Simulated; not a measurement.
# Mn3ZnNCsTeCo5S2, r2SCAN: a self-consistent calculation at fixed positions

Program: an electronic-structure code (development build), plane waves with its own PAW datasets. The cell is a stack of two films. It was generated, and needn't be a real material.

## Input

Lengths are in Å, energies in eV and positions fractional. Keys for the starting density, mixing and convergence are left out.

```yaml
crystal:
  lattice:
    - [3.98083, 0.004015, -0.013288]
    - [-0.004015, -3.881799, -0.030572]
    - [-0.050308, 0.115748, 14.812661]
  atoms:
    - { symbol: Mn, position: [0.53965, 0.729089, 0.063771] }
    - { symbol: Mn, position: [0.031453, 0.726126, 0.194298] }
    - { symbol: Mn, position: [0.043276, 0.247555, 0.063006] }
    - { symbol: Zn, position: [0.545188, 0.225556, 0.190982] }
    - { symbol: "N", position: [0.03491, 0.748919, 0.068243] }
    - { symbol: Cs, position: [0.727465, 0.532593, 0.570189] }
    - { symbol: Te, position: [0.753227, 0.529619, 0.929762] }
    - { symbol: Co, position: [0.248421, 0.038467, 0.930775] }
    - { symbol: Co, position: [0.758075, 0.043303, 0.355773] }
    - { symbol: Co, position: [0.240957, 0.538045, 0.357559] }
    - { symbol: Co, position: [0.739228, 0.041982, 0.786301] }
    - { symbol: Co, position: [0.241554, 0.54022, 0.787294] }
    - { symbol: S, position: [0.242018, 0.041026, 0.443109] }
    - { symbol: S, position: [0.234732, 0.037023, 0.7043] }
kpoints:
  mp_grid: { grid: [5, 5, 2], shift: [0.0, 0.0, 0.0] }
magnetization:
  spin_polarized: false
scf:
  occupations: { method: methfessel_paxton, width: 0.0307 }
  lower_state_search: "off"
hamiltonian:
  pseudopotentials: { kind: paw }
  xc: r2scan
basis:
  ecutwfc: 500
```

## Result

- Free energy: -55566.0326 eV per cell, -3969.0023 eV per atom (its zero depends on the PAW datasets)
- Energy extrapolated to zero smearing: -55566.0324 eV per cell
- Valence electrons: 184
- k-points at the start of the run: 26
- Spin: not polarised

Electrons near each atom are the smooth valence density's integral over a sphere (radii in Å: Mn 1.40, Zn 1.40, N 1.02, Cs 1.40, Te 1.40, Co 1.39, S 1.32). The spheres may overlap, only waves up to 11 Å⁻¹ are summed, and the values aren't ionic charges.

| Atom | Electrons |
|---|---|
| Mn 1 | 15.17 |
| Mn 2 | 14.55 |
| Mn 3 | 15.18 |
| Zn 4 | 11.25 |
| N 5 | 5.12 |
| Cs 6 | 6.78 |
| Te 7 | 14.31 |
| Co 8 | 16.64 |
| Co 9 | 16.37 |
| Co 10 | 16.44 |
| Co 11 | 16.52 |
| Co 12 | 16.56 |
| S 13 | 5.44 |
| S 14 | 5.46 |

Long-wave Fourier components of the smooth valence density, as its integral over the cell times exp(-iG·r), in electrons:

| h k l | d, Å | Re | Im |
|---|---|---|---|
| 0 0 1 | 14.811 | 42.3 | -11.1 |
| 0 0 2 | 7.405 | -8.78 | 23.9 |
| 0 0 3 | 4.937 | 5.16 | -27.4 |
| 1 0 0 | 3.981 | 7.79 | -6.31 |
| 0 1 0 | 3.881 | 3.30 | 3.32 |
| 1 0 -1 | 3.851 | 2.19 | 2.11 |
| 1 0 1 | 3.838 | 5.07 | -8.06 |
| 0 1 -1 | 3.769 | -3.36 | 1.08 |
| 0 1 1 | 3.740 | 5.00 | 5.44 |
| 0 0 4 | 3.703 | -9.65 | -13.7 |
| 1 0 -2 | 3.516 | -5.35 | 1.15 |
| 1 0 2 | 3.496 | 5.15 | -2.51 |
| 0 1 -2 | 3.460 | -7.61 | -5.69 |
| 0 1 2 | 3.416 | 4.36 | 6.22 |

This state isn't known to be the ground state.
